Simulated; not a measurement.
# SiTlCsF6, PBE: a self-consistent calculation at fixed positions

Program: an electronic-structure code (development build), plane waves with its own PAW datasets. The cell is a crystal's, with a point defect. It was generated, and needn't be a real material.

## Input

Lengths are in Å, energies in eV and positions fractional. Keys for the starting density, mixing and convergence are left out.

```yaml
crystal:
  lattice:
    - [0.089011, 4.301169, 4.3793]
    - [4.332381, 0.071762, 4.396549]
    - [4.360442, 4.346478, 0.043702]
  atoms:
    - { symbol: Si, position: [0.998727, 0.01387, 0.011555] }
    - { symbol: Tl, position: [0.254028, 0.264772, 0.266735] }
    - { symbol: Cs, position: [0.785828, 0.745506, 0.73964] }
    - { symbol: F, position: [0.748322, 0.193073, 0.242364] }
    - { symbol: F, position: [0.163009, 0.797995, 0.255172] }
    - { symbol: F, position: [0.163394, 0.832679, 0.783932] }
    - { symbol: F, position: [0.798078, 0.207796, 0.800573] }
    - { symbol: F, position: [0.210404, 0.211253, 0.793327] }
    - { symbol: F, position: [0.770024, 0.768349, 0.269176] }
kpoints:
  mp_grid: { grid: [4, 4, 4], shift: [0.0, 0.5, 0.0] }
magnetization:
  spin_polarized: false
scf:
  occupations: { method: fermi_dirac }
  lower_state_search: "off"
hamiltonian:
  pseudopotentials: { kind: paw }
  xc: pbe
basis:
  ecutwfc: 420
```

## Result

- Free energy: -22608.5905 eV per cell, -2512.0656 eV per atom (its zero depends on the PAW datasets)
- Energy extrapolated to zero smearing: -22608.5905 eV per cell
- Valence electrons: 68
- k-points at the start of the run: 32
- Spin: not polarised

Electrons near each atom are the smooth valence density's integral over a sphere (radii in Å: Si 1.40, Tl 1.40, Cs 1.40, F 0.96). The spheres may overlap, only waves up to 11 Å⁻¹ are summed, and the values aren't ionic charges.

| Atom | Electrons |
|---|---|
| Si 1 | 5.55 |
| Tl 2 | 11.09 |
| Cs 3 | 6.74 |
| F 4 | 6.73 |
| F 5 | 6.74 |
| F 6 | 6.74 |
| F 7 | 6.75 |
| F 8 | 6.72 |
| F 9 | 6.66 |

Long-wave Fourier components of the smooth valence density, as its integral over the cell times exp(-iG·r), in electrons:

| h k l | d, Å | Re | Im |
|---|---|---|---|
| 1 1 1 | 5.065 | 14.7 | 3.64 |
| 0 0 1 | 4.998 | 5.15 | -4.91 |
| 0 1 0 | 4.953 | 12.4 | -4.53 |
| 1 0 0 | 4.927 | 14.1 | -2.34 |
| 1 1 0 | 4.366 | 0.35 | 4.18 |
| 0 1 1 | 4.300 | 1.83 | -1.27 |
| 1 0 1 | 4.287 | 1.66 | 3.16 |
| 1 2 1 | 3.085 | 3.76 | -3.95 |
| 1 1 2 | 3.078 | 1.34 | -3.39 |
| 2 1 1 | 3.068 | 2.70 | 0.96 |
| 0 1 -1 | 3.050 | 1.22 | -4.38 |
| 1 0 -1 | 3.042 | 1.10 | -3.46 |
| 1 -1 0 | 2.995 | 5.56 | -4.30 |
| 2 2 1 | 2.646 | 1.61 | -2.48 |

This state isn't known to be the ground state.
